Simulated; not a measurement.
# Bi4Mn4Ce4, r2SCAN +U: a self-consistent calculation at fixed positions

Program: an electronic-structure code (development build), plane waves with its own PAW datasets. The cell is a known structure type with other elements put in, at an estimated volume. It was generated, and needn't be a real material.

## Input

Lengths are in Å, energies in eV and positions fractional. Keys for the starting density, mixing and convergence are left out.

```yaml
crystal:
  lattice:
    - [4.38291511, 4.38291511, 0.0]
    - [6.57437216, 2.19145705, -8.33131207]
    - [2.19145705, 6.57437216, -8.33131207]
  atoms:
    - { symbol: Bi, position: [0.2536, 0.8732, 0.8732] }
    - { symbol: Bi, position: [0.7536, 0.3732, 0.3732] }
    - { symbol: Bi, position: [0.2464, 0.6268, 0.6268] }
    - { symbol: Bi, position: [0.7464, 0.1268, 0.1268] }
    - { symbol: Mn, position: [0.25, 0.75, 0.25] }
    - { symbol: Mn, position: [0.75, 0.25, 0.75] }
    - { symbol: Mn, position: [0.25, 0.25, 0.75] }
    - { symbol: Mn, position: [0.75, 0.75, 0.25] }
    - { symbol: Ce, position: [0.1502, 0.1749, 0.1749] }
    - { symbol: Ce, position: [0.6502, 0.6749, 0.6749] }
    - { symbol: Ce, position: [0.3498, 0.3251, 0.3251] }
    - { symbol: Ce, position: [0.8498, 0.8251, 0.8251] }
kpoints:
  mp_grid: { grid: [4, 3, 3], shift: [0.0, 0.5, 0.5] }
magnetization:
  spin_polarized: true
scf:
  occupations: { method: fermi_dirac }
hamiltonian:
  pseudopotentials: { kind: paw }
  xc: r2scan
  hubbard:
    projectors: atomic
    sites:
      - { species: Ce, l: f, u_eff: 2.98 }
      - { species: Mn, l: d, u_eff: 5.9 }
basis:
  ecutwfc: 500
```

## Result

- Free energy: -91618.5349 eV per cell, -7634.8779 eV per atom (its zero depends on the PAW datasets)
- Energy extrapolated to zero smearing: -91618.4569 eV per cell
- Valence electrons: 168
- k-points at the start of the run: 19 (the crystal's symmetry wasn't imposed)
- Spin: collinear
- Total spin moment of the cell: about 4.4 μB

Electrons near each atom are the smooth valence density's integral over a sphere (radii in Å: Bi 1.40, Mn 1.40, Ce 1.40). The spheres may overlap, only waves up to 11 Å⁻¹ are summed, and the values aren't ionic charges. The spin moments are the program's own, from other spheres that don't overlap.

| Atom | Electrons | Spin moment, μB |
|---|---|---|
| Bi 1 | 13.13 | -0.01 |
| Bi 2 | 13.13 | -0.01 |
| Bi 3 | 13.13 | -0.01 |
| Bi 4 | 13.13 | -0.01 |
| Mn 5 | 13.76 | 4.83 |
| Mn 6 | 13.76 | 4.83 |
| Mn 7 | 13.76 | -4.83 |
| Mn 8 | 13.76 | -4.83 |
| Ce 9 | 9.35 | 1.03 |
| Ce 10 | 9.35 | 1.03 |
| Ce 11 | 9.35 | 1.03 |
| Ce 12 | 9.35 | 1.03 |

Long-wave Fourier components of the smooth valence density, as its integral over the cell times exp(-iG·r), in electrons:

| h k l | d, Å | Re | Im |
|---|---|---|---|
| 0 1 1 | 8.331 | 30.7 | 0.00 |
| 1 0 1 | 4.239 | 16.8 | 0.00 |
| 1 1 0 | 4.239 | 16.8 | 0.00 |
| 1 2 1 | 4.239 | 16.8 | 0.00 |
| 1 1 2 | 4.239 | 16.8 | 0.00 |
| 0 2 2 | 4.166 | -2.73 | 0.00 |
| 1 0 -1 | 3.441 | -4.65 | 0.00 |
| 1 -1 0 | 3.441 | -4.67 | 0.00 |
| 1 3 2 | 3.441 | -4.65 | 0.00 |
| 1 2 3 | 3.441 | -4.67 | 0.00 |
| 0 1 -1 | 3.099 | 10.2 | 0.00 |
| 2 2 2 | 3.099 | 10.2 | 0.00 |
| 2 1 1 | 2.905 | -50.7 | 0.00 |
| 0 0 2 | 2.905 | -50.7 | 0.00 |

A later search on this cell and these settings reached a state 1.8 meV per atom lower, so the state above isn't the ground state. An open f shell has many self-consistent states, and a run often ends in a higher one.
